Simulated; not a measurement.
# Sr2CuO2Cl2, PBE: a self-consistent calculation at fixed positions

Program: an electronic-structure code (development build), plane waves with its own PAW datasets. The cell is strained, with displaced atoms. It was generated, and needn't be a real material.

## Input

Lengths are in Å, energies in eV and positions fractional. Keys for the starting density, mixing and convergence are left out.

```yaml
crystal:
  lattice:
    - [0.021495, 4.016279, 0.005986]
    - [4.001616, 0.021495, 0.014416]
    - [1.983235, 2.007128, -7.879498]
  atoms:
    - { symbol: Sr, position: [0.441255, 0.403941, 0.225464] }
    - { symbol: Sr, position: [0.605231, 0.589825, 0.788727] }
    - { symbol: Cu, position: [0.951018, 0.007678, 0.000856], spin: 1.0 }
    - { symbol: O, position: [0.446091, 0.974033, 0.997481] }
    - { symbol: O, position: [0.04539, 0.46856, 0.990993] }
    - { symbol: Cl, position: [0.168906, 0.138393, 0.635359] }
    - { symbol: Cl, position: [0.818872, 0.811821, 0.36905] }
kpoints:
  mp_grid: { grid: [5, 5, 3], shift: [0.0, 0.5, 0.0] }
magnetization:
  spin_polarized: true
scf:
  occupations: { method: fermi_dirac, width: 0.0118 }
hamiltonian:
  pseudopotentials: { kind: paw }
  xc: pbe
basis:
  ecutwfc: 420
```

## Result

- Free energy: -17016.3534 eV per cell, -2430.9076 eV per atom (its zero depends on the PAW datasets)
- Energy extrapolated to zero smearing: -17016.3529 eV per cell
- Valence electrons: 65
- k-points at the start of the run: 38
- Spin: collinear
- Total spin moment of the cell: about 0.0 μB

Electrons near each atom are the smooth valence density's integral over a sphere (radii in Å: Sr 1.40, Cu 1.40, O 0.95, Cl 1.28). The spheres may overlap, only waves up to 11 Å⁻¹ are summed, and the values aren't ionic charges. The spin moments are the program's own, from other spheres that don't overlap.

| Atom | Electrons | Spin moment, μB |
|---|---|---|
| Sr 1 | 8.05 | 0.00 |
| Sr 2 | 8.08 | 0.00 |
| Cu 3 | 18.90 | 0.02 |
| O 4 | 5.63 | 0.01 |
| O 5 | 5.63 | 0.01 |
| Cl 6 | 6.26 | 0.00 |
| Cl 7 | 6.26 | 0.00 |

Long-wave Fourier components of the smooth valence density, as the integral over the cell of the density times exp(-iG·r), in electrons:

| h k l | d, Å | Re | Im |
|---|---|---|---|
| 0 0 1 | 7.889 | 24.6 | 0.33 |
| 0 0 2 | 3.945 | 14.2 | 1.58 |
| 1 0 0 | 3.895 | 9.18 | 3.38 |
| 1 0 1 | 3.889 | 11.0 | 3.38 |
| 0 1 0 | 3.885 | 10.7 | -0.35 |
| 0 1 1 | 3.872 | 10.2 | -0.64 |
| 1 0 -1 | 3.196 | 9.68 | 0.83 |
| 0 1 -1 | 3.196 | 11.0 | -1.63 |
| 1 0 2 | 3.188 | 13.1 | 0.31 |
| 0 1 2 | 3.174 | 13.5 | -2.72 |
| 1 1 1 | 2.850 | 20.2 | 1.29 |
| 1 -1 0 | 2.820 | 19.9 | 4.02 |
| 1 1 0 | 2.687 | 6.04 | 0.83 |
| 1 1 2 | 2.674 | 0.39 | 0.51 |

This state isn't known to be the ground state.
